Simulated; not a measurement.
# FeP, r2SCAN: a self-consistent calculation at fixed positions

Program: an electronic-structure code (development build), plane waves with its own PAW datasets. The system is an isolated atom, molecule or cluster in a periodic box.

## Input

Lengths are in Å, energies in eV and positions fractional. Keys for the starting density, mixing and convergence are left out.

```yaml
crystal:
  lattice:
    - [12.868732, 0.0, 0.0]
    - [0.0, 13.160702, 0.0]
    - [0.0, 0.0, 11.647558]
  atoms:
    - { symbol: Fe, position: [0.413928074, 0.617624959, 0.562856723], spin: 4.0 }
    - { symbol: P, position: [0.586071926, 0.382375041, 0.437143277], spin: 3.0 }
kpoints:
  mp_grid: { grid: [1, 1, 1], shift: [0.0, 0.0, 0.0] }
magnetization:
  spin_polarized: true
scf:
  occupations: { method: gaussian, width: 0.0779 }
hamiltonian:
  pseudopotentials: { kind: paw }
  xc: r2scan
basis:
  ecutwfc: 500
```

## Result

- Free energy: -5237.1318 eV per cell, -2618.5659 eV per atom (its zero depends on the PAW datasets)
- Energy extrapolated to zero smearing: -5237.1318 eV per cell
- Valence electrons: 21
- k-points at the start of the run: 1
- Spin: collinear
- Total spin moment of the cell: about 7.0 μB

Electrons near each atom are the smooth valence density's integral over a sphere (radii in Å: Fe 1.40, P 1.39). The spheres may overlap, only waves up to 11 Å⁻¹ are summed, and the values aren't ionic charges. The spin moments are the program's own, from other spheres that don't overlap.

| Atom | Electrons | Spin moment, μB |
|---|---|---|
| Fe 1 | 14.68 | 4.01 |
| P 2 | 3.75 | 2.55 |

Long-wave Fourier components of the smooth valence density, as its integral over the cell times exp(-iG·r), in electrons:

| h k l | d, Å | Re | Im |
|---|---|---|---|
| 0 1 0 | 13.161 | -15.0 | 7.26 |
| 1 0 0 | 12.869 | -17.4 | -5.55 |
| 0 0 1 | 11.648 | -18.6 | 4.13 |
| 1 1 0 | 9.201 | 19.4 | -2.12 |
| 1 -1 0 | 9.201 | 5.65 | 10.2 |
| 0 1 1 | 8.722 | 8.27 | -9.67 |
| 0 1 -1 | 8.722 | 18.4 | -3.60 |
| 1 0 1 | 8.636 | 19.3 | 1.55 |
| 1 0 -1 | 8.636 | 11.6 | 8.59 |
| 1 1 1 | 7.220 | -15.8 | 5.96 |
| 1 1 -1 | 7.220 | -18.6 | -2.08 |
| 1 -1 1 | 7.220 | -12.0 | -8.18 |
| 1 -1 -1 | 7.220 | 1.94 | -10.5 |
| 0 2 0 | 6.580 | 1.74 | -10.5 |

This state isn't known to be the ground state.
